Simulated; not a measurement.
# N2Br2H8, a composed functional: a self-consistent calculation at fixed positions

Program: an electronic-structure code (development build), plane waves with its own PAW datasets. The cell is a slab in vacuum. It was generated, and needn't be a real material.

## Input

Lengths are in Å, energies in eV and positions fractional. Keys for the starting density, mixing and convergence are left out.

```yaml
crystal:
  lattice:
    - [4.117436, 0.0, 0.0]
    - [0.211959, -5.755207, 0.0]
    - [0.0, 0.0, 15.548606]
  atoms:
    - { symbol: "N", position: [0.007657, 0.981932, 0.024634] }
    - { symbol: "N", position: [0.022781, 0.457074, 0.215738] }
    - { symbol: Br, position: [0.48036, 0.479685, 0.029365] }
    - { symbol: Br, position: [0.535847, 0.959642, 0.21261] }
    - { symbol: H, position: [0.149445, 0.145004, 0.023652] }
    - { symbol: H, position: [0.13312, 0.472194, 0.163705] }
    - { symbol: H, position: [0.158095, 0.829856, 0.022583] }
    - { symbol: H, position: [0.170133, 0.447256, 0.26415] }
    - { symbol: H, position: [0.837901, 0.309736, 0.214208] }
    - { symbol: H, position: [0.854881, 0.935941, 0.343062] }
    - { symbol: H, position: [0.822371, 0.614929, 0.209783] }
    - { symbol: H, position: [0.850432, 0.971757, 0.083288] }
kpoints:
  mp_grid: { grid: [5, 3, 1], shift: [0.0, 0.0, 0.0] }
magnetization:
  spin_polarized: false
scf:
  occupations: { method: fermi_dirac, width: 0.0306 }
  lower_state_search: "off"
hamiltonian:
  pseudopotentials: { kind: paw }
  xc: { exchange: r2scan, correlation: pbesol }
basis:
  ecutwfc: 500
```

## Result

- Free energy: -6498.2140 eV per cell, -541.5178 eV per atom (its zero depends on the PAW datasets)
- Energy extrapolated to zero smearing: -6498.1997 eV per cell
- Valence electrons: 32
- k-points at the start of the run: 8
- Spin: not polarised

Electrons near each atom are the smooth valence density's integral over a sphere (radii in Å: N 1.02, Br 1.40, H 0.66). The spheres may overlap, only waves up to 11 Å⁻¹ are summed, and the values aren't ionic charges.

| Atom | Electrons |
|---|---|
| N 1 | 5.16 |
| N 2 | 5.57 |
| Br 3 | 6.01 |
| Br 4 | 5.95 |
| H 5 | 0.77 |
| H 6 | 1.12 |
| H 7 | 0.89 |
| H 8 | 1.04 |
| H 9 | 0.71 |
| H 10 | 0.43 |
| H 11 | 0.66 |
| H 12 | 0.80 |

Long-wave Fourier components of the smooth valence density, as its integral over the cell times exp(-iG·r), in electrons:

| h k l | d, Å | Re | Im |
|---|---|---|---|
| 0 0 1 | 15.549 | 17.4 | -18.5 |
| 0 0 2 | 7.774 | -0.34 | -10.3 |
| 0 1 0 | 5.755 | 0.19 | -0.02 |
| 0 1 1 | 5.397 | -0.14 | 0.17 |
| 0 1 -1 | 5.397 | 0.01 | -0.59 |
| 0 0 3 | 5.183 | 3.12 | 2.96 |
| 0 1 2 | 4.626 | 1.22 | 1.12 |
| 0 1 -2 | 4.626 | 1.90 | -0.57 |
| 1 0 0 | 4.115 | 2.61 | -0.18 |
| 1 0 1 | 3.978 | 1.88 | -3.20 |
| 1 0 -1 | 3.978 | 0.04 | 0.31 |
| 0 0 4 | 3.887 | 12.7 | 0.71 |
| 0 1 3 | 3.851 | 2.67 | -1.27 |
| 0 1 -3 | 3.851 | 1.71 | 2.18 |

This state isn't known to be the ground state.
